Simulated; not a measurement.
# Ir4Si4Sm2, PBE: a self-consistent calculation at fixed positions

Program: an electronic-structure code (development build), plane waves with its own PAW datasets. The cell is strained, with displaced atoms. It was generated, and needn't be a real material.

## Input

Lengths are in Å, energies in eV and positions fractional. Keys for the starting density, mixing and convergence are left out.

```yaml
crystal:
  lattice:
    - [0.011438, 8.056112, 0.003667]
    - [4.001227, 0.005719, -0.010092]
    - [2.015912, 2.014627, -4.980757]
  atoms:
    - { symbol: Ir, position: [0.377612, 0.264436, 0.473235] }
    - { symbol: Ir, position: [0.873459, 0.29757, 0.480357] }
    - { symbol: Ir, position: [0.128981, 0.72204, 0.512868] }
    - { symbol: Ir, position: [0.650268, 0.774124, 0.487064] }
    - { symbol: Si, position: [0.196369, 0.444564, 0.241338] }
    - { symbol: Si, position: [0.686411, 0.401498, 0.244325] }
    - { symbol: Si, position: [0.332033, 0.604746, 0.717144] }
    - { symbol: Si, position: [0.831214, 0.631618, 0.713966] }
    - { symbol: Sm, position: [0.995187, 0.003492, 0.996387] }
    - { symbol: Sm, position: [0.48203, 0.906958, 0.067736] }
kpoints:
  mp_grid: { grid: [3, 5, 4], shift: [0.5, 0.5, 0.0] }
magnetization:
  spin_polarized: true
scf:
  occupations: { method: fermi_dirac }
hamiltonian:
  pseudopotentials: { kind: paw }
  xc: pbe
basis:
  ecutwfc: 420
```

## Result

- Free energy: -66779.3230 eV per cell, -6677.9323 eV per atom (its zero depends on the PAW datasets)
- Energy extrapolated to zero smearing: -66779.0862 eV per cell
- Valence electrons: 116
- k-points at the start of the run: 31
- Spin: collinear
- Total spin moment of the cell: about 11.3 μB

Electrons near each atom are the smooth valence density's integral over a sphere (radii in Å: Ir 1.40, Si 1.40, Sm 1.40). The spheres may overlap, only waves up to 11 Å⁻¹ are summed, and the values aren't ionic charges. The spin moments are the program's own, from other spheres that don't overlap.

| Atom | Electrons | Spin moment, μB |
|---|---|---|
| Ir 1 | 16.60 | -0.01 |
| Ir 2 | 16.54 | -0.01 |
| Ir 3 | 16.61 | -0.01 |
| Ir 4 | 16.52 | 0.00 |
| Si 5 | 4.45 | 0.00 |
| Si 6 | 4.36 | 0.00 |
| Si 7 | 4.25 | -0.01 |
| Si 8 | 4.67 | 0.00 |
| Sm 9 | 13.86 | 5.45 |
| Sm 10 | 14.02 | 5.33 |

Long-wave Fourier components of the smooth valence density, as its integral over the cell times exp(-iG·r), in electrons:

| h k l | d, Å | Re | Im |
|---|---|---|---|
| 1 0 0 | 7.470 | 1.19 | 0.38 |
| 1 0 1 | 5.120 | 0.59 | 5.01 |
| 0 0 1 | 4.977 | -32.1 | -9.02 |
| 2 0 0 | 3.735 | 12.1 | 4.27 |
| 2 0 1 | 3.733 | 23.4 | -1.32 |
| 0 1 1 | 3.719 | 18.8 | 1.57 |
| 0 1 0 | 3.706 | 8.52 | 6.62 |
| 1 0 -1 | 3.571 | -0.68 | -8.20 |
| 1 1 1 | 3.533 | 4.75 | -3.78 |
| 1 -1 0 | 3.520 | -1.90 | 4.71 |
| 1 -1 -1 | 3.157 | 2.14 | 2.18 |
| 1 1 0 | 3.151 | -2.35 | -2.67 |
| 2 1 1 | 2.843 | -17.5 | 7.30 |
| 2 -1 0 | 2.835 | -17.4 | -2.10 |

This state isn't known to be the ground state. An open f shell has many self-consistent states, and a run often ends in a higher one.
